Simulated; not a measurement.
# Mg4Tl2Li2, BLYP with spin-orbit coupling: a self-consistent calculation at fixed positions

Program: an electronic-structure code (development build), plane waves with its own PAW datasets. The cell is strained, with displaced atoms. It was generated, and needn't be a real material.

## Input

Lengths are in Å, energies in eV and positions fractional. Keys for the starting density, mixing and convergence are left out.

```yaml
crystal:
  lattice:
    - [-3.623227, 0.104936, 3.531727]
    - [3.390887, 0.175872, 3.299387]
    - [0.070936, 6.928899, 0.280809]
  atoms:
    - { symbol: Mg, position: [0.007923, 0.494801, 0.246426] }
    - { symbol: Mg, position: [0.510304, 0.976843, 0.766738] }
    - { symbol: Mg, position: [0.000687, 0.485012, 0.781578] }
    - { symbol: Mg, position: [0.498514, 0.030849, 0.246557] }
    - { symbol: Tl, position: [0.991674, 0.979409, 0.009344] }
    - { symbol: Tl, position: [0.475992, 0.550057, 0.500264] }
    - { symbol: Li, position: [0.005949, 0.004392, 0.478227] }
    - { symbol: Li, position: [0.520579, 0.459516, 0.000206] }
kpoints:
  mp_grid: { grid: [4, 4, 3], shift: [0.5, 0.0, 0.5] }
magnetization:
  noncollinear: true
  spin_orbit: true
scf:
  occupations: { method: fermi_dirac }
hamiltonian:
  pseudopotentials: { kind: paw_fr }
  xc: blyp
basis:
  ecutwfc: 420
```

## Result

- Free energy: -31134.3233 eV per cell, -3891.7904 eV per atom (its zero depends on the PAW datasets)
- Energy extrapolated to zero smearing: -31134.2902 eV per cell
- Valence electrons: 72
- k-points at the start of the run: 24
- Spin: spinor wavefunctions, with every site's spin moment under 0.01 μB

Electrons near each atom are the smooth valence density's integral over a sphere (radii in Å: Mg 1.40, Tl 1.40, Li 1.40). The spheres may overlap, only waves up to 11 Å⁻¹ are summed, and the values aren't ionic charges.

| Atom | Electrons |
|---|---|
| Mg 1 | 8.94 |
| Mg 2 | 8.88 |
| Mg 3 | 8.91 |
| Mg 4 | 8.94 |
| Tl 5 | 11.55 |
| Tl 6 | 11.49 |
| Li 7 | 2.56 |
| Li 8 | 2.65 |

Long-wave Fourier components of the smooth valence density, as its integral over the cell times exp(-iG·r), in electrons:

| h k l | d, Å | Re | Im |
|---|---|---|---|
| 0 0 1 | 6.910 | 3.16 | -1.25 |
| 1 0 0 | 5.054 | 0.11 | -0.77 |
| 0 1 0 | 4.720 | 0.24 | 2.22 |
| 1 0 1 | 4.167 | 13.9 | 1.33 |
| 0 1 1 | 4.039 | 10.5 | -2.84 |
| 1 0 -1 | 3.997 | 15.3 | 3.16 |
| 0 1 -1 | 3.770 | 14.1 | -1.49 |
| 1 -1 0 | 3.500 | -10.7 | 3.63 |
| 0 0 2 | 3.455 | -9.54 | 3.43 |
| 1 1 0 | 3.401 | -10.3 | 0.49 |
| 1 1 1 | 3.157 | 0.24 | 2.19 |
| 1 -1 -1 | 3.154 | 1.29 | -3.81 |
| 1 -1 1 | 3.092 | -4.94 | -4.67 |
| 1 1 -1 | 2.956 | -5.11 | 3.08 |

This state isn't known to be the ground state.
